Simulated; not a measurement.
# Rh3Li3O6, r2SCAN: a self-consistent calculation at fixed positions

Program: an electronic-structure code (development build), plane waves with its own PAW datasets. The cell is a slab in vacuum. It was generated, and needn't be a real material.

## Input

Lengths are in Å, energies in eV and positions fractional. Keys for the starting density, mixing and convergence are left out.

```yaml
crystal:
  lattice:
    - [2.985148, 0.0, 0.0]
    - [-1.417049, -2.543247, 0.0]
    - [0.0, 0.0, 21.683579]
  atoms:
    - { symbol: Rh, position: [0.613903, 0.267332, 0.189669] }
    - { symbol: Rh, position: [0.249846, 0.650133, 0.411223] }
    - { symbol: Rh, position: [0.876528, 0.972337, 0.632798] }
    - { symbol: Li, position: [0.388922, 0.628807, 0.07653] }
    - { symbol: Li, position: [0.968039, 0.950162, 0.304863] }
    - { symbol: Li, position: [0.534037, 0.252219, 0.526891] }
    - { symbol: O, position: [0.999161, 0.962849, 0.131992] }
    - { symbol: O, position: [0.673475, 0.327853, 0.353695] }
    - { symbol: O, position: [0.23264, 0.6154, 0.565238] }
    - { symbol: O, position: [0.685623, 0.267776, 0.017689] }
    - { symbol: O, position: [0.342508, 0.631981, 0.250641] }
    - { symbol: O, position: [0.96665, 0.043238, 0.462785] }
kpoints:
  mp_grid: { grid: [7, 7, 1], shift: [0.0, 0.0, 0.0] }
magnetization:
  spin_polarized: false
scf:
  occupations: { method: gaussian, width: 0.0113 }
  lower_state_search: "off"
hamiltonian:
  pseudopotentials: { kind: paw }
  xc: r2scan
basis:
  ecutwfc: 500
```

## Result

- Free energy: -23266.0187 eV per cell, -1938.8349 eV per atom (its zero depends on the PAW datasets)
- Energy extrapolated to zero smearing: -23266.0180 eV per cell
- Valence electrons: 96
- k-points at the start of the run: 25
- Spin: not polarised

Electrons near each atom are the smooth valence density's integral over a sphere (radii in Å: Rh 1.40, Li 1.40, O 0.95). The spheres may overlap, only waves up to 11 Å⁻¹ are summed, and the values aren't ionic charges.

| Atom | Electrons |
|---|---|
| Rh 1 | 16.36 |
| Rh 2 | 16.72 |
| Rh 3 | 15.85 |
| Li 4 | 3.32 |
| Li 5 | 3.78 |
| Li 6 | 4.07 |
| O 7 | 5.65 |
| O 8 | 5.73 |
| O 9 | 5.62 |
| O 10 | 5.23 |
| O 11 | 5.65 |
| O 12 | 5.73 |

Long-wave Fourier components of the smooth valence density, as its integral over the cell times exp(-iG·r), in electrons:

| h k l | d, Å | Re | Im |
|---|---|---|---|
| 0 0 1 | 21.684 | -25.5 | -30.5 |
| 0 0 2 | 10.842 | 2.95 | -17.2 |
| 0 0 3 | 7.228 | 0.30 | 0.43 |
| 0 0 4 | 5.421 | -17.5 | 17.0 |
| 0 0 5 | 4.337 | 28.9 | -9.68 |
| 0 0 6 | 3.614 | 0.29 | -0.28 |
| 0 0 7 | 3.098 | -1.05 | -6.38 |
| 0 0 8 | 2.710 | 1.39 | -9.85 |
| 1 0 0 | 2.608 | 1.05 | 3.66 |
| 1 0 1 | 2.589 | -11.6 | 18.8 |
| 1 0 -1 | 2.589 | -6.38 | -1.70 |
| 0 1 0 | 2.543 | 2.80 | -2.00 |
| 1 -1 0 | 2.541 | -5.74 | 5.06 |
| 1 0 2 | 2.535 | 17.1 | -8.61 |

This state isn't known to be the ground state.
